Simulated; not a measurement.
# Ir5Ce, r2SCAN: a self-consistent calculation at fixed positions

Program: an electronic-structure code (development build), plane waves with its own PAW datasets. The cell is strained, with displaced atoms. It was generated, and needn't be a real material.

## Input

Lengths are in Å, energies in eV and positions fractional. Keys for the starting density, mixing and convergence are left out.

```yaml
crystal:
  lattice:
    - [5.179275, -0.021898, 0.008189]
    - [-2.608602, 4.517047, -0.004726]
    - [0.00671, -0.000597, 4.265691]
  atoms:
    - { symbol: Ir, position: [0.365776, 0.682418, 0.950153] }
    - { symbol: Ir, position: [0.733547, 0.374208, 0.980351] }
    - { symbol: Ce, position: [0.021033, 0.974737, 0.963686] }
    - { symbol: Ir, position: [0.519401, 0.999525, 0.469573] }
    - { symbol: Ir, position: [0.479529, 0.508094, 0.559899] }
    - { symbol: Ir, position: [0.981246, 0.462223, 0.517311] }
kpoints:
  mp_grid: { grid: [4, 4, 4], shift: [0.0, 0.5, 0.0] }
magnetization:
  spin_polarized: false
scf:
  occupations: { method: fermi_dirac, width: 0.1242 }
  lower_state_search: standard
hamiltonian:
  pseudopotentials: { kind: paw }
  xc: r2scan
basis:
  ecutwfc: 500
```

## Result

- Free energy: -66331.9918 eV per cell, -11055.3320 eV per atom (its zero depends on the PAW datasets)
- Energy extrapolated to zero smearing: -66331.8416 eV per cell
- Valence electrons: 97
- k-points at the start of the run: 32
- Spin: not polarised

Electrons near each atom are the smooth valence density's integral over a sphere (radii in Å: Ir 1.40, Ce 1.40). The spheres may overlap, only waves up to 11 Å⁻¹ are summed, and the values aren't ionic charges.

| Atom | Electrons |
|---|---|
| Ir 1 | 16.80 |
| Ir 2 | 16.55 |
| Ce 3 | 9.44 |
| Ir 4 | 16.42 |
| Ir 5 | 16.80 |
| Ir 6 | 16.69 |

Long-wave Fourier components of the smooth valence density, as the integral over the cell of the density times exp(-iG·r), in electrons:

| h k l | d, Å | Re | Im |
|---|---|---|---|
| 1 -1 0 | 4.507 | -19.8 | 5.23 |
| 0 1 0 | 4.506 | -20.1 | 1.48 |
| 1 0 0 | 4.474 | -15.8 | 3.75 |
| 0 0 1 | 4.266 | -5.29 | 10.9 |
| 1 -1 1 | 3.103 | 2.58 | -1.04 |
| 0 1 -1 | 3.098 | 4.81 | 12.3 |
| 0 1 1 | 3.097 | 0.60 | -3.64 |
| 1 -1 -1 | 3.094 | 6.89 | -7.99 |
| 1 0 1 | 3.091 | 8.22 | -0.79 |
| 1 0 -1 | 3.083 | 4.50 | 2.92 |
| 1 -2 0 | 2.608 | 11.1 | -4.58 |
| 2 -1 0 | 2.590 | 9.66 | -13.3 |
| 1 1 0 | 2.589 | 9.87 | -9.05 |
| 2 -2 0 | 2.253 | 15.7 | -0.40 |

This state isn't known to be the ground state. Spin polarisation was switched off, and a magnetic state may lie much lower.
